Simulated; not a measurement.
# Au5Cd, PBE: a self-consistent calculation at fixed positions

Program: an electronic-structure code (development build), plane waves with its own PAW datasets. The cell is a known structure type with other elements put in, at an estimated volume. It was generated, and needn't be a real material.

## Input

Lengths are in Å, energies in eV and positions fractional. Keys for the starting density, mixing and convergence are left out.

```yaml
crystal:
  lattice:
    - [5.445735, 0.0, 0.0]
    - [-2.722867, 4.716147, 0.0]
    - [0.0, 0.0, 4.46812]
  atoms:
    - { symbol: Au, position: [0.3333, 0.6667, 0.0] }
    - { symbol: Au, position: [0.6666, 0.3333, 0.0] }
    - { symbol: Cd, position: [0.0, 0.0, 0.0] }
    - { symbol: Au, position: [0.5, 0.0, 0.5] }
    - { symbol: Au, position: [0.5, 0.5, 0.5] }
    - { symbol: Au, position: [0.0, 0.5, 0.5] }
kpoints:
  mp_grid: { grid: [4, 4, 4], shift: [0.0, 0.0, 0.0] }
magnetization:
  spin_polarized: false
scf:
  occupations: { method: fermi_dirac }
  lower_state_search: "off"
hamiltonian:
  pseudopotentials: { kind: paw }
  xc: pbe
basis:
  ecutwfc: 420
```

## Result

- Free energy: -74000.6858 eV per cell, -12333.4476 eV per atom (its zero depends on the PAW datasets)
- Energy extrapolated to zero smearing: -74000.6438 eV per cell
- Valence electrons: 115
- k-points at the start of the run: 21
- Spin: not polarised

Electrons near each atom are the smooth valence density's integral over a sphere (radii in Å: Au 1.40, Cd 1.40). The spheres may overlap, only waves up to 11 Å⁻¹ are summed, and the values aren't ionic charges.

| Atom | Electrons |
|---|---|
| Au 1 | 17.96 |
| Au 2 | 17.96 |
| Cd 3 | 18.53 |
| Au 4 | 18.01 |
| Au 5 | 18.02 |
| Au 6 | 18.02 |

Long-wave Fourier components of the smooth valence density, as its integral over the cell times exp(-iG·r), in electrons:

| h k l | d, Å | Re | Im |
|---|---|---|---|
| 0 1 0 | 4.716 | -14.2 | 0.00 |
| 1 0 0 | 4.716 | -14.2 | 0.00 |
| 1 -1 0 | 4.716 | -14.2 | 0.00 |
| 0 0 1 | 4.468 | 1.35 | 0.00 |
| 0 1 1 | 3.244 | 14.1 | 0.00 |
| 0 1 -1 | 3.244 | 14.1 | 0.00 |
| 1 0 1 | 3.244 | 14.1 | 0.00 |
| 1 0 -1 | 3.244 | 14.1 | 0.00 |
| 1 -1 1 | 3.244 | 14.1 | 0.00 |
| 1 -1 -1 | 3.244 | 14.1 | 0.00 |
| 1 1 0 | 2.723 | 23.1 | 0.01 |
| 1 -2 0 | 2.723 | 23.1 | 0.01 |
| 2 -1 0 | 2.723 | 23.1 | 0.01 |
| 0 2 0 | 2.358 | 29.0 | 0.00 |

This state isn't known to be the ground state.
